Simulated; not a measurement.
# PbTiO3, HSE06: a self-consistent calculation at fixed positions

Program: an electronic-structure code (development build), plane waves with its own PAW datasets. The cell matches entry 9011191 of the Crystallography Open Database, at 1.014 times its volume per atom.

## Input

Lengths are in Å, energies in eV and positions fractional. Keys for the starting density, mixing and convergence are left out.

```yaml
crystal:
  lattice:
    - [3.91653586, 0.0, 0.0]
    - [0.0, 3.91653586, 0.0]
    - [0.0, 0.0, 4.1857412]
  atoms:
    - { symbol: Pb, position: [0.0, 0.0, 0.0] }
    - { symbol: Ti, position: [0.5, 0.5, 0.541] }
    - { symbol: O, position: [0.5, 0.5, 0.1148] }
    - { symbol: O, position: [0.5, 0.0, 0.6208] }
    - { symbol: O, position: [0.0, 0.5, 0.6208] }
kpoints:
  mp_grid: { grid: [2, 2, 2], shift: [0, 0, 0] }
magnetization:
  spin_polarized: false
scf:
  occupations: { method: fermi_dirac }
hamiltonian:
  pseudopotentials: { kind: paw }
  xc: hse06
basis:
  ecutwfc: 420
```

## Result

The hybrid ran on the mesh above. Its free energy and density were then corrected to a 5×5×4 mesh, by adding the change that a PBE run showed between the two meshes.

- Free energy: -16114.9189 eV per cell, -3222.9838 eV per atom (its zero depends on the PAW datasets)
- Valence electrons: 44
- k-points at the start of the run: 6
- Spin: not polarised

Electrons near each atom are the smooth valence density's integral over a sphere (radii in Å: Pb 1.40, Ti 1.40, O 0.95). The spheres may overlap, only waves up to 11 Å⁻¹ are summed, and the values aren't ionic charges.

| Atom | Electrons |
|---|---|
| Pb 1 | 11.79 |
| Ti 2 | 11.85 |
| O 3 | 5.72 |
| O 4 | 5.74 |
| O 5 | 5.74 |

Long-wave Fourier components of the smooth valence density, as its integral over the cell times exp(-iG·r), in electrons:

| h k l | d, Å | Re | Im |
|---|---|---|---|
| 0 0 1 | 4.186 | -2.48 | 5.93 |
| 0 1 0 | 3.917 | -4.29 | 0.00 |
| 1 0 0 | 3.917 | -4.29 | 0.00 |
| 0 1 1 | 2.860 | 10.4 | 1.15 |
| 0 1 -1 | 2.860 | 10.4 | -1.15 |
| 1 0 1 | 2.860 | 10.4 | 1.15 |
| 1 0 -1 | 2.860 | 10.4 | -1.15 |
| 1 1 0 | 2.769 | 9.17 | 0.00 |
| 1 -1 0 | 2.769 | 9.17 | 0.00 |
| 1 1 1 | 2.310 | 8.03 | -6.05 |
| 1 1 -1 | 2.310 | 8.03 | 6.05 |
| 1 -1 1 | 2.310 | 8.03 | -6.05 |
| 1 -1 -1 | 2.310 | 8.03 | 6.05 |
| 0 0 2 | 2.093 | 9.73 | -12.2 |

This state isn't known to be the ground state.
